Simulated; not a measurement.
# Al2LuGe2, a composed functional: a self-consistent calculation at fixed positions

Program: an electronic-structure code (development build), plane waves with its own PAW datasets. The cell is strained, with displaced atoms. It was generated, and needn't be a real material.

## Input

Lengths are in Å, energies in eV and positions fractional. Keys for the starting density, mixing and convergence are left out.

```yaml
crystal:
  lattice:
    - [4.103389, 0.00017, 0.000454]
    - [-2.051547, 3.553893, 0.000179]
    - [0.000721, 0.000745, 6.525457]
  atoms:
    - { symbol: Al, position: [0.314792, 0.694336, 0.612879] }
    - { symbol: Al, position: [0.684163, 0.318618, 0.362859] }
    - { symbol: Lu, position: [0.956449, 0.982844, 0.005738] }
    - { symbol: Ge, position: [0.288496, 0.672107, 0.237462] }
    - { symbol: Ge, position: [0.679512, 0.32928, 0.748801] }
kpoints:
  mp_grid: { grid: [5, 5, 3], shift: [0.0, 0.0, 0.0] }
magnetization:
  spin_polarized: false
scf:
  occupations: { method: fermi_dirac }
  lower_state_search: "off"
hamiltonian:
  pseudopotentials: { kind: paw }
  xc: { exchange: { slater: 0.87, rpw86: 0.13 }, correlation: lyp }
basis:
  ecutwfc: 420
```

## Result

- Free energy: -23863.0914 eV per cell, -4772.6183 eV per atom (its zero depends on the PAW datasets)
- Energy extrapolated to zero smearing: -23863.0635 eV per cell
- Valence electrons: 59
- k-points at the start of the run: 38
- Spin: not polarised

Electrons near each atom are the smooth valence density's integral over a sphere (radii in Å: Al 1.40, Lu 1.40, Ge 1.40). The spheres may overlap, only waves up to 11 Å⁻¹ are summed, and the values aren't ionic charges.

| Atom | Electrons |
|---|---|
| Al 1 | 2.29 |
| Al 2 | 2.35 |
| Lu 3 | 22.95 |
| Ge 4 | 13.45 |
| Ge 5 | 13.34 |

Long-wave Fourier components of the smooth valence density, as its integral over the cell times exp(-iG·r), in electrons:

| h k l | d, Å | Re | Im |
|---|---|---|---|
| 0 0 1 | 6.526 | 20.5 | -1.01 |
| 0 1 0 | 3.554 | 7.90 | 2.10 |
| 1 0 0 | 3.554 | 10.3 | 4.37 |
| 1 -1 0 | 3.554 | 3.04 | 1.56 |
| 0 0 2 | 3.263 | -2.40 | -3.07 |
| 1 0 1 | 3.121 | -0.68 | 1.50 |
| 0 1 1 | 3.121 | 34.2 | 1.92 |
| 1 -1 1 | 3.121 | 31.6 | 4.39 |
| 0 1 -1 | 3.121 | 0.58 | 3.25 |
| 1 -1 -1 | 3.121 | 3.19 | 2.54 |
| 1 0 -1 | 3.121 | 34.7 | 6.48 |
| 1 0 2 | 2.404 | 18.7 | 3.77 |
| 0 1 2 | 2.404 | 23.8 | 1.25 |
| 1 -1 2 | 2.404 | 26.6 | 3.68 |

This state isn't known to be the ground state.
